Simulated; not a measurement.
# H12B4, r2SCAN: a self-consistent calculation at fixed positions

Program: an electronic-structure code (development build), plane waves with its own PAW datasets. The cell is strained, with displaced atoms. It was generated, and needn't be a real material.

## Input

Lengths are in Å, energies in eV and positions fractional. Keys for the starting density, mixing and convergence are left out.

```yaml
crystal:
  lattice:
    - [4.451732, -0.006446, 0.044521]
    - [-0.009514, 6.751758, -0.072967]
    - [-1.491526, -0.05999, 5.494564]
  atoms:
    - { symbol: H, position: [0.211119, 0.509639, 0.791719] }
    - { symbol: H, position: [0.281894, 0.996682, 0.689759] }
    - { symbol: H, position: [0.796699, 0.492709, 0.192498] }
    - { symbol: H, position: [0.715456, 0.986116, 0.304777] }
    - { symbol: H, position: [0.127425, 0.372793, 0.477542] }
    - { symbol: H, position: [0.363417, 0.867821, 0.014873] }
    - { symbol: H, position: [0.906234, 0.628131, 0.51678] }
    - { symbol: H, position: [0.624313, 0.133316, 0.983663] }
    - { symbol: H, position: [0.79226, 0.364917, 0.673738] }
    - { symbol: H, position: [0.6941, 0.848015, 0.837512] }
    - { symbol: H, position: [0.197258, 0.646172, 0.331099] }
    - { symbol: H, position: [0.305783, 0.148675, 0.173229] }
    - { symbol: B, position: [0.007729, 0.46144, 0.642955] }
    - { symbol: B, position: [0.482987, 0.962701, 0.859623] }
    - { symbol: B, position: [0.997127, 0.545703, 0.358303] }
    - { symbol: B, position: [0.501619, 0.044098, 0.155009] }
kpoints:
  mp_grid: { grid: [4, 3, 3], shift: [0.5, 0.5, 0.5] }
magnetization:
  spin_polarized: false
scf:
  occupations: { method: fermi_dirac }
  lower_state_search: "off"
hamiltonian:
  pseudopotentials: { kind: paw }
  xc: r2scan
basis:
  ecutwfc: 500
```

## Result

- Free energy: -817.6137 eV per cell, -51.1009 eV per atom (its zero depends on the PAW datasets)
- Energy extrapolated to zero smearing: -817.6137 eV per cell
- Valence electrons: 24
- k-points at the start of the run: 18
- Spin: not polarised

Electrons near each atom are the smooth valence density's integral over a sphere (radii in Å: H 0.66, B 1.15). The spheres may overlap, only waves up to 11 Å⁻¹ are summed, and the values aren't ionic charges.

| Atom | Electrons |
|---|---|
| H 1 | 0.86 |
| H 2 | 0.81 |
| H 3 | 0.81 |
| H 4 | 0.80 |
| H 5 | 0.74 |
| H 6 | 0.73 |
| H 7 | 0.83 |
| H 8 | 0.72 |
| H 9 | 0.78 |
| H 10 | 0.76 |
| H 11 | 0.82 |
| H 12 | 0.83 |
| B 13 | 3.58 |
| B 14 | 3.47 |
| B 15 | 3.66 |
| B 16 | 3.45 |

Long-wave Fourier components of the smooth valence density, as its integral over the cell times exp(-iG·r), in electrons:

| h k l | d, Å | Re | Im |
|---|---|---|---|
| 0 1 0 | 6.750 | -0.14 | 0.20 |
| 0 0 1 | 5.508 | -0.19 | -0.12 |
| 0 1 -1 | 4.315 | 6.88 | 0.07 |
| 1 0 0 | 4.308 | 0.16 | -0.42 |
| 0 1 1 | 4.222 | 6.59 | -0.23 |
| 1 0 -1 | 3.905 | -7.26 | 0.12 |
| 1 -1 0 | 3.645 | -9.71 | -0.36 |
| 1 1 0 | 3.618 | -9.42 | 0.15 |
| 1 1 -1 | 3.392 | -1.70 | -0.61 |
| 0 2 0 | 3.375 | 7.95 | -0.11 |
| 1 -1 -1 | 3.369 | 1.75 | -0.12 |
| 1 0 1 | 3.041 | -5.02 | 0.15 |
| 0 2 -1 | 2.907 | 3.79 | -0.04 |
| 0 2 1 | 2.850 | -4.22 | 0.22 |

This state isn't known to be the ground state.
